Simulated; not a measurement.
# Ca4O6Cu2, r2SCAN: a self-consistent calculation at fixed positions

Program: an electronic-structure code (development build), plane waves with its own PAW datasets. The cell matches entry 1525978 of the Crystallography Open Database, at 0.983 times its volume per atom.

## Input

Lengths are in Å, energies in eV and positions fractional. Keys for the starting density, mixing and convergence are left out.

```yaml
crystal:
  lattice:
    - [0.0, 3.74093641, 0.0]
    - [6.07914594, -1.87046821, 1.61646628]
    - [-12.15829188, 0.0, 3.23293256]
  atoms:
    - { symbol: Ca, position: [0.0805, 0.161, 0.4195] }
    - { symbol: Ca, position: [0.5805, 0.161, 0.9195] }
    - { symbol: Ca, position: [0.4195, 0.839, 0.0805] }
    - { symbol: Ca, position: [0.9195, 0.839, 0.5805] }
    - { symbol: O, position: [0.0, 0.0, 0.0] }
    - { symbol: O, position: [0.5, 0.0, 0.5] }
    - { symbol: Cu, position: [0.0, 0.0, 0.5] }
    - { symbol: Cu, position: [0.5, 0.0, 0.0] }
    - { symbol: O, position: [0.1695, 0.339, 0.3305] }
    - { symbol: O, position: [0.6695, 0.339, 0.8305] }
    - { symbol: O, position: [0.3305, 0.661, 0.1695] }
    - { symbol: O, position: [0.8305, 0.661, 0.6695] }
kpoints:
  mp_grid: { grid: [6, 6, 3], shift: [0.0, 0.5, 0.5] }
magnetization:
  spin_polarized: true
scf:
  occupations: { method: fermi_dirac, width: 0.022 }
hamiltonian:
  pseudopotentials: { kind: paw }
  xc: r2scan
basis:
  ecutwfc: 500
```

## Result

- Free energy: -23955.4643 eV per cell, -1996.2887 eV per atom (its zero depends on the PAW datasets)
- Energy extrapolated to zero smearing: -23955.4607 eV per cell
- Valence electrons: 114
- k-points at the start of the run: 33
- Spin: collinear
- Total spin moment of the cell: about 2.0 μB

Electrons near each atom are the smooth valence density's integral over a sphere (radii in Å: Ca 1.40, O 0.95, Cu 1.40). The spheres may overlap, only waves up to 11 Å⁻¹ are summed, and the values aren't ionic charges. The spin moments are the program's own, from other spheres that don't overlap.

| Atom | Electrons | Spin moment, μB |
|---|---|---|
| Ca 1 | 9.22 | 0.00 |
| Ca 2 | 9.22 | 0.00 |
| Ca 3 | 9.22 | 0.00 |
| Ca 4 | 9.22 | 0.00 |
| O 5 | 5.58 | 0.51 |
| O 6 | 5.58 | 0.51 |
| Cu 7 | 19.90 | 0.07 |
| Cu 8 | 19.90 | 0.07 |
| O 9 | 5.63 | 0.22 |
| O 10 | 5.63 | 0.22 |
| O 11 | 5.63 | 0.22 |
| O 12 | 5.63 | 0.22 |

Long-wave Fourier components of the smooth valence density, as its integral over the cell times exp(-iG·r), in electrons:

| h k l | d, Å | Re | Im |
|---|---|---|---|
| 0 1 -2 | 6.079 | 21.8 | 0.00 |
| 1 -1 1 | 3.575 | -24.1 | 0.00 |
| 1 0 -1 | 3.575 | -24.1 | 0.00 |
| 0 0 2 | 3.124 | 41.4 | 0.00 |
| 0 1 0 | 3.124 | 41.4 | 0.00 |
| 0 2 -4 | 3.040 | 12.6 | 0.00 |
| 1 1 -3 | 2.749 | -15.9 | 0.00 |
| 1 -2 3 | 2.749 | -15.9 | 0.00 |
| 0 1 -4 | 2.527 | 31.1 | 0.00 |
| 0 2 -2 | 2.527 | 31.1 | 0.00 |
| 1 0 1 | 2.446 | -53.1 | 0.00 |
| 1 -1 -1 | 2.446 | -53.1 | 0.00 |
| 1 0 -3 | 2.269 | -4.47 | 0.00 |
| 1 1 -1 | 2.269 | -4.47 | 0.00 |

This state isn't known to be the ground state.
